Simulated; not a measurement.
# EuSnIn, PBE: a self-consistent calculation at fixed positions

Program: an electronic-structure code (development build), plane waves with its own PAW datasets. The cell is a known structure type with other elements put in, then strained and with its atoms displaced. It was generated, and needn't be a real material.

## Input

Lengths are in Å, energies in eV and positions fractional. Keys for the starting density, mixing and convergence are left out.

```yaml
crystal:
  lattice:
    - [-0.003842, 3.679268, 3.690769]
    - [3.666662, 0.002664, 3.684263]
    - [3.665833, 3.671933, 0.003493]
  atoms:
    - { symbol: Eu, position: [0.505082, 0.517807, 0.495351] }
    - { symbol: Sn, position: [0.032786, 0.002047, 0.985563] }
    - { symbol: In, position: [0.247005, 0.268542, 0.232638] }
kpoints:
  mp_grid: { grid: [4, 4, 4], shift: [0.5, 0.5, 0.5] }
magnetization:
  spin_polarized: false
scf:
  occupations: { method: fermi_dirac }
  lower_state_search: "off"
hamiltonian:
  pseudopotentials: { kind: paw }
  xc: pbe
basis:
  ecutwfc: 420
```

## Result

- Free energy: -20382.6737 eV per cell, -6794.2246 eV per atom (its zero depends on the PAW datasets)
- Energy extrapolated to zero smearing: -20382.2218 eV per cell
- Valence electrons: 44
- k-points at the start of the run: 32
- Spin: not polarised

Electrons near each atom are the smooth valence density's integral over a sphere (radii in Å: Eu 1.40, Sn 1.40, In 1.40). The spheres may overlap, only waves up to 11 Å⁻¹ are summed, and the values aren't ionic charges.

| Atom | Electrons |
|---|---|
| Eu 1 | 14.73 |
| Sn 2 | 12.15 |
| In 3 | 11.52 |

Long-wave Fourier components of the smooth valence density, as its integral over the cell times exp(-iG·r), in electrons:

| h k l | d, Å | Re | Im |
|---|---|---|---|
| 1 0 0 | 4.252 | -1.92 | -11.4 |
| 1 1 1 | 4.246 | -1.99 | 9.72 |
| 0 1 0 | 4.242 | -2.93 | -8.31 |
| 0 0 1 | 4.240 | -0.87 | -8.96 |
| 1 1 0 | 3.686 | 11.6 | -2.81 |
| 1 0 1 | 3.674 | 11.9 | -2.25 |
| 0 1 1 | 3.668 | 11.8 | -0.13 |
| 2 1 1 | 2.606 | 21.6 | -3.36 |
| 1 0 -1 | 2.601 | 21.7 | -3.17 |
| 1 2 1 | 2.599 | 21.7 | -3.57 |
| 0 1 -1 | 2.599 | 21.8 | -3.38 |
| 1 -1 0 | 2.598 | 21.8 | 0.20 |
| 1 1 2 | 2.594 | 21.9 | -0.19 |
| 2 1 0 | 2.223 | -1.10 | 4.14 |

This state isn't known to be the ground state.
